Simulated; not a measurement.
# Se4Ho2K2, BLYP +U: a self-consistent calculation at fixed positions

Program: an electronic-structure code (development build), plane waves with its own PAW datasets. The cell is a known structure type with other elements put in, at an estimated volume. It was generated, and needn't be a real material.

## Input

Lengths are in Å, energies in eV and positions fractional. Keys for the starting density, mixing and convergence are left out.

```yaml
crystal:
  lattice:
    - [2.0944325, 1.20922048, 7.51076967]
    - [-2.0944325, 3.62766143, 0.0]
    - [2.0944325, 6.04610238, -7.51076967]
  atoms:
    - { symbol: Se, position: [0.47002, 0.23501, 0.76499] }
    - { symbol: Se, position: [0.97002, 0.23501, 0.26499] }
    - { symbol: Se, position: [0.02998, 0.76499, 0.73501] }
    - { symbol: Se, position: [0.52998, 0.76499, 0.23501] }
    - { symbol: Ho, position: [0.0, 0.5, 0.5], spin: 4.0 }
    - { symbol: Ho, position: [0.5, 0.5, 0.0], spin: -4.0 }
    - { symbol: K, position: [0.0, 0.0, 0.0] }
    - { symbol: K, position: [0.5, 0.0, 0.5] }
  symmetry: { detect: false, time_reversal: true }
kpoints:
  mp_grid: { grid: [3, 5, 3], shift: [0.5, 0.0, 0.0] }
magnetization:
  spin_polarized: true
scf:
  occupations: { method: fermi_dirac }
  lower_state_search: "off"
hamiltonian:
  pseudopotentials: { kind: paw }
  xc: blyp
  hubbard:
    projectors: all-electron-ortho-atomic
    sites: [{ species: Ho, l: f, u_eff: 6.4 }]
basis:
  ecutwfc: 420
```

## Result

- Free energy: -47704.2590 eV per cell, -5963.0324 eV per atom (its zero depends on the PAW datasets)
- Energy extrapolated to zero smearing: -47704.2590 eV per cell
- Valence electrons: 124
- k-points at the start of the run: 23
- Spin: collinear
- Total spin moment of the cell: about 0.0 μB

Electrons near each atom are the smooth valence density's integral over a sphere (radii in Å: Se 1.40, Ho 1.40, K 1.40). The spheres may overlap, only waves up to 11 Å⁻¹ are summed, and the values aren't ionic charges. The spin moments are the program's own, from other spheres that don't overlap.

| Atom | Electrons | Spin moment, μB |
|---|---|---|
| Se 1 | 15.17 | 0.00 |
| Se 2 | 15.17 | 0.00 |
| Se 3 | 15.17 | 0.00 |
| Se 4 | 15.17 | 0.00 |
| Ho 5 | 18.69 | 3.99 |
| Ho 6 | 18.69 | -3.99 |
| K 7 | 7.84 | 0.00 |
| K 8 | 7.84 | 0.00 |

Long-wave Fourier components of the smooth valence density, as its integral over the cell times exp(-iG·r), in electrons:

| h k l | d, Å | Re | Im |
|---|---|---|---|
| 1 0 -1 | 7.511 | -39.1 | 0.00 |
| 2 0 -2 | 3.755 | 0.32 | 0.00 |
| 1 0 1 | 3.582 | -13.5 | 0.00 |
| 0 1 0 | 3.582 | -13.5 | 0.00 |
| 0 1 2 | 3.582 | -13.5 | 0.00 |
| 1 -1 -1 | 3.453 | -6.46 | 0.00 |
| 0 0 2 | 3.453 | -6.46 | 0.00 |
| 1 1 1 | 3.453 | -6.46 | 0.00 |
| 2 0 0 | 3.050 | 78.6 | 0.00 |
| 1 1 -1 | 3.050 | 78.6 | 0.00 |
| 1 -1 -3 | 3.050 | 78.6 | 0.00 |
| 2 -1 -2 | 2.826 | 3.03 | 0.00 |
| 1 0 -3 | 2.826 | 3.03 | 0.00 |
| 2 1 0 | 2.826 | 3.03 | 0.00 |

This state isn't known to be the ground state. An open f shell has many self-consistent states, and a run often ends in a higher one.
